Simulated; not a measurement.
# Ag2S2, ωPBEh: a self-consistent calculation at fixed positions

Program: an electronic-structure code (development build), plane waves with its own PAW datasets. The cell is a known structure type with other elements put in, at an estimated volume. It was generated, and needn't be a real material.

## Input

Lengths are in Å, energies in eV and positions fractional. Keys for the starting density, mixing and convergence are left out.

```yaml
crystal:
  lattice:
    - [2.031903, 3.519357, 0.0]
    - [-2.031903, 3.519357, 0.0]
    - [0.0, 0.0, 6.626491]
  atoms:
    - { symbol: Ag, position: [0.33333, 0.33334, 0.0] }
    - { symbol: Ag, position: [0.66666, 0.66667, 0.5] }
    - { symbol: S, position: [0.33333, 0.33334, 0.37679] }
    - { symbol: S, position: [0.66666, 0.66667, 0.87679] }
kpoints:
  mp_grid: { grid: [3, 3, 2], shift: [0, 0, 0] }
magnetization:
  spin_polarized: false
scf:
  occupations: { method: cold, width: 0.0887 }
hamiltonian:
  pseudopotentials: { kind: paw }
  xc: wpbeh
basis:
  ecutwfc: 420
```

## Result

The hybrid ran on the mesh above. Its free energy and density were then corrected to a 5×5×3 mesh, by adding the change that a PBE run showed between the two meshes.

- Free energy: -16987.7521 eV per cell, -4246.9380 eV per atom (its zero depends on the PAW datasets)
- Valence electrons: 50
- k-points at the start of the run: 6
- Spin: not polarised

Electrons near each atom are the smooth valence density's integral over a sphere (radii in Å: Ag 1.40, S 1.32). The spheres may overlap, only waves up to 11 Å⁻¹ are summed, and the values aren't ionic charges.

| Atom | Electrons |
|---|---|
| Ag 1 | 18.08 |
| Ag 2 | 18.08 |
| S 3 | 5.24 |
| S 4 | 5.24 |

Long-wave Fourier components of the smooth valence density, as its integral over the cell times exp(-iG·r), in electrons:

| h k l | d, Å | Re | Im |
|---|---|---|---|
| 0 1 0 | 3.519 | -17.2 | 0.00 |
| 1 0 0 | 3.519 | -17.2 | 0.00 |
| 1 1 0 | 3.519 | -17.2 | 0.00 |
| 0 0 2 | 3.313 | 27.0 | 5.98 |
| 0 1 1 | 3.108 | -3.29 | -19.0 |
| 0 1 -1 | 3.108 | 3.29 | -19.0 |
| 1 0 1 | 3.108 | -3.29 | -19.0 |
| 1 0 -1 | 3.108 | 3.29 | -19.0 |
| 1 1 1 | 3.108 | 3.29 | 19.0 |
| 1 1 -1 | 3.108 | -3.29 | 19.0 |
| 0 1 2 | 2.412 | -10.5 | -1.55 |
| 0 1 -2 | 2.412 | -10.5 | 1.55 |
| 1 0 2 | 2.412 | -10.5 | -1.55 |
| 1 0 -2 | 2.412 | -10.5 | 1.55 |

This state isn't known to be the ground state.
